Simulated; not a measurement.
# As3Pt9Li3, r2SCAN: a self-consistent calculation at fixed positions

Program: an electronic-structure code (development build), plane waves with its own PAW datasets. The cell is a known structure type with other elements put in, at an estimated volume. It was generated, and needn't be a real material.

## Input

Lengths are in Å, energies in eV and positions fractional. Keys for the starting density, mixing and convergence are left out.

```yaml
crystal:
  lattice:
    - [5.005018, 8.668945, 0.0]
    - [-5.005018, 8.668945, 0.0]
    - [0.0, 0.0, 2.999976]
  atoms:
    - { symbol: As, position: [0.0, 0.0, 0.5] }
    - { symbol: As, position: [0.3333, 0.3334, 0.0] }
    - { symbol: As, position: [0.6667, 0.6666, 0.0] }
    - { symbol: Pt, position: [0.5169, 0.3212, 0.5] }
    - { symbol: Pt, position: [0.3212, 0.1619, 0.5] }
    - { symbol: Pt, position: [0.1619, 0.5169, 0.5] }
    - { symbol: Pt, position: [0.8381, 0.6788, 0.5] }
    - { symbol: Pt, position: [0.4831, 0.8381, 0.5] }
    - { symbol: Pt, position: [0.6788, 0.4831, 0.5] }
    - { symbol: Li, position: [0.3314, 0.6686, 0.0] }
    - { symbol: Li, position: [0.6686, 0.0, 0.0] }
    - { symbol: Li, position: [0.0, 0.3314, 0.0] }
    - { symbol: Pt, position: [0.8221, 0.1779, 0.0] }
    - { symbol: Pt, position: [0.1779, 0.0, 0.0] }
    - { symbol: Pt, position: [0.0, 0.8221, 0.0] }
kpoints:
  mp_grid: { grid: [2, 2, 6], shift: [0.0, 0.0, 0.5] }
magnetization:
  spin_polarized: false
scf:
  occupations: { method: fermi_dirac }
  lower_state_search: "off"
hamiltonian:
  pseudopotentials: { kind: paw }
  xc: r2scan
basis:
  ecutwfc: 500
```

## Result

- Free energy: -128042.9811 eV per cell, -8536.1987 eV per atom (its zero depends on the PAW datasets)
- Energy extrapolated to zero smearing: -128042.8736 eV per cell
- Valence electrons: 216
- k-points at the start of the run: 9
- Spin: not polarised

Electrons near each atom are the smooth valence density's integral over a sphere (radii in Å: As 1.40, Pt 1.40, Li 1.40). The spheres may overlap, only waves up to 11 Å⁻¹ are summed, and the values aren't ionic charges.

| Atom | Electrons |
|---|---|
| As 1 | 15.31 |
| As 2 | 15.32 |
| As 3 | 15.32 |
| Pt 4 | 17.13 |
| Pt 5 | 17.13 |
| Pt 6 | 17.13 |
| Pt 7 | 17.13 |
| Pt 8 | 17.13 |
| Pt 9 | 17.13 |
| Li 10 | 2.43 |
| Li 11 | 2.43 |
| Li 12 | 2.43 |
| Pt 13 | 17.14 |
| Pt 14 | 17.14 |
| Pt 15 | 17.14 |

Long-wave Fourier components of the smooth valence density, as its integral over the cell times exp(-iG·r), in electrons:

| h k l | d, Å | Re | Im |
|---|---|---|---|
| 0 1 0 | 8.669 | 1.29 | 0.00 |
| 1 0 0 | 8.669 | 1.30 | 0.00 |
| 1 1 0 | 8.669 | 1.30 | 0.00 |
| 1 2 0 | 5.005 | 46.2 | -38.5 |
| 1 -1 0 | 5.005 | 46.2 | -38.5 |
| 2 1 0 | 5.005 | 46.2 | 38.5 |
| 0 2 0 | 4.335 | -6.03 | 0.00 |
| 2 0 0 | 4.335 | -6.06 | 0.00 |
| 2 2 0 | 4.335 | -6.06 | 0.00 |
| 1 3 0 | 3.277 | 4.24 | -1.07 |
| 1 -2 0 | 3.277 | 4.24 | -1.07 |
| 2 3 0 | 3.277 | 4.28 | -1.07 |
| 2 -1 0 | 3.277 | 4.28 | -1.07 |
| 3 1 0 | 3.277 | 4.27 | 1.07 |

This state isn't known to be the ground state.
